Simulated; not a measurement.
# NH3, r2SCAN: a self-consistent calculation at fixed positions

Program: an electronic-structure code (development build), plane waves with its own PAW datasets. The system is an isolated atom, molecule or cluster in a periodic box.

## Input

Lengths are in Å, energies in eV and positions fractional. Keys for the starting density, mixing and convergence are left out.

```yaml
crystal:
  lattice:
    - [11.907466, 0.0, 0.0]
    - [0.0, 11.356602, 0.0]
    - [0.0, 0.0, 11.615074]
  atoms:
    - { symbol: "N", position: [0.48478146, 0.475757363, 0.485943136] }
    - { symbol: H, position: [0.436011171, 0.45716038, 0.553012898] }
    - { symbol: H, position: [0.563988829, 0.485238775, 0.514163584] }
    - { symbol: H, position: [0.468468876, 0.54283962, 0.446987102] }
kpoints:
  mp_grid: { grid: [1, 1, 1], shift: [0.0, 0.0, 0.0] }
magnetization:
  spin_polarized: false
scf:
  occupations: { method: fixed }
  lower_state_search: "off"
hamiltonian:
  pseudopotentials: { kind: paw }
  xc: r2scan
basis:
  ecutwfc: 500
```

## Result

- Free energy: -433.3134 eV per cell, -108.3284 eV per atom (its zero depends on the PAW datasets)
- Valence electrons: 8
- k-points at the start of the run: 1
- Spin: not polarised

Electrons near each atom are the smooth valence density's integral over a sphere (radii in Å: N 1.02, H 0.66). The spheres may overlap, only waves up to 11 Å⁻¹ are summed, and the values aren't ionic charges.

| Atom | Electrons |
|---|---|
| N 1 | 5.61 |
| H 2 | 1.00 |
| H 3 | 0.99 |
| H 4 | 1.20 |

Long-wave Fourier components of the smooth valence density, as its integral over the cell times exp(-iG·r), in electrons:

| h k l | d, Å | Re | Im |
|---|---|---|---|
| 1 0 0 | 11.908 | -7.62 | -0.67 |
| 0 0 1 | 11.615 | -7.65 | -0.44 |
| 0 1 0 | 11.357 | -7.61 | -0.93 |
| 1 0 1 | 8.315 | 7.26 | 1.06 |
| 1 0 -1 | 8.315 | 7.32 | 0.19 |
| 1 1 0 | 8.218 | 7.17 | 1.51 |
| 1 -1 0 | 8.218 | 7.34 | -0.26 |
| 0 1 1 | 8.120 | 7.28 | 1.30 |
| 0 1 -1 | 8.120 | 7.27 | 0.48 |
| 1 1 1 | 6.709 | -6.83 | -1.86 |
| 1 1 -1 | 6.709 | -6.88 | -1.00 |
| 1 -1 1 | 6.709 | -7.00 | -0.13 |
| 1 -1 -1 | 6.709 | -7.06 | 0.65 |
| 2 0 0 | 5.954 | 6.61 | 1.22 |

This state isn't known to be the ground state.
